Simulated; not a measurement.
# O3CoNd, PBE: a self-consistent calculation at fixed positions

Program: an electronic-structure code (development build), plane waves with its own PAW datasets. The cell is strained, with displaced atoms. It was generated, and needn't be a real material.

## Input

Lengths are in Å, energies in eV and positions fractional. Keys for the starting density, mixing and convergence are left out.

```yaml
crystal:
  lattice:
    - [3.67662, -0.060948, 0.06269]
    - [-0.060948, 3.801403, 0.121379]
    - [0.06269, 0.121379, 3.909312]
  atoms:
    - { symbol: O, position: [0.487989, 0.489956, 0.00654] }
    - { symbol: O, position: [0.973254, 0.505901, 0.48741] }
    - { symbol: O, position: [0.515028, 0.033158, 0.483058] }
    - { symbol: Co, position: [0.505211, 0.4503, 0.506634] }
    - { symbol: Nd, position: [0.009988, 0.026286, 0.008375] }
kpoints:
  mp_grid: { grid: [5, 5, 5], shift: [0.0, 0.5, 0.0] }
magnetization:
  spin_polarized: false
scf:
  occupations: { method: cold, width: 0.0175 }
  lower_state_search: "off"
hamiltonian:
  pseudopotentials: { kind: paw }
  xc: pbe
basis:
  ecutwfc: 420
```

## Result

- Free energy: -14159.3567 eV per cell, -2831.8713 eV per atom (its zero depends on the PAW datasets)
- Energy extrapolated to zero smearing: -14159.3564 eV per cell
- Valence electrons: 49
- k-points at the start of the run: 63
- Spin: not polarised

Electrons near each atom are the smooth valence density's integral over a sphere (radii in Å: O 0.95, Co 1.39, Nd 1.40). The spheres may overlap, only waves up to 11 Å⁻¹ are summed, and the values aren't ionic charges.

| Atom | Electrons |
|---|---|
| O 1 | 5.66 |
| O 2 | 5.74 |
| O 3 | 5.84 |
| Co 4 | 18.78 |
| Nd 5 | 11.45 |

Long-wave Fourier components of the smooth valence density, as the integral over the cell of the density times exp(-iG·r), in electrons:

| h k l | d, Å | Re | Im |
|---|---|---|---|
| 0 0 1 | 3.902 | -10.4 | -1.03 |
| 0 1 0 | 3.794 | -10.0 | -6.80 |
| 1 0 0 | 3.674 | -10.5 | 0.85 |
| 0 1 1 | 2.811 | 13.2 | 2.44 |
| 1 0 1 | 2.722 | 13.4 | -2.69 |
| 1 -1 0 | 2.685 | 12.6 | -4.70 |
| 0 1 -1 | 2.637 | 12.4 | 3.81 |
| 1 0 -1 | 2.630 | 12.9 | -1.60 |
| 1 1 0 | 2.595 | 12.4 | 3.24 |
| 1 -1 -1 | 2.233 | 4.44 | 4.44 |
| 1 1 1 | 2.232 | 4.01 | -3.24 |
| 1 -1 1 | 2.192 | 4.35 | 5.75 |
| 1 1 -1 | 2.096 | 3.35 | -4.34 |
| 0 0 2 | 1.951 | 20.8 | -0.27 |

This state isn't known to be the ground state. Spin polarisation was switched off, and a magnetic state may lie much lower.
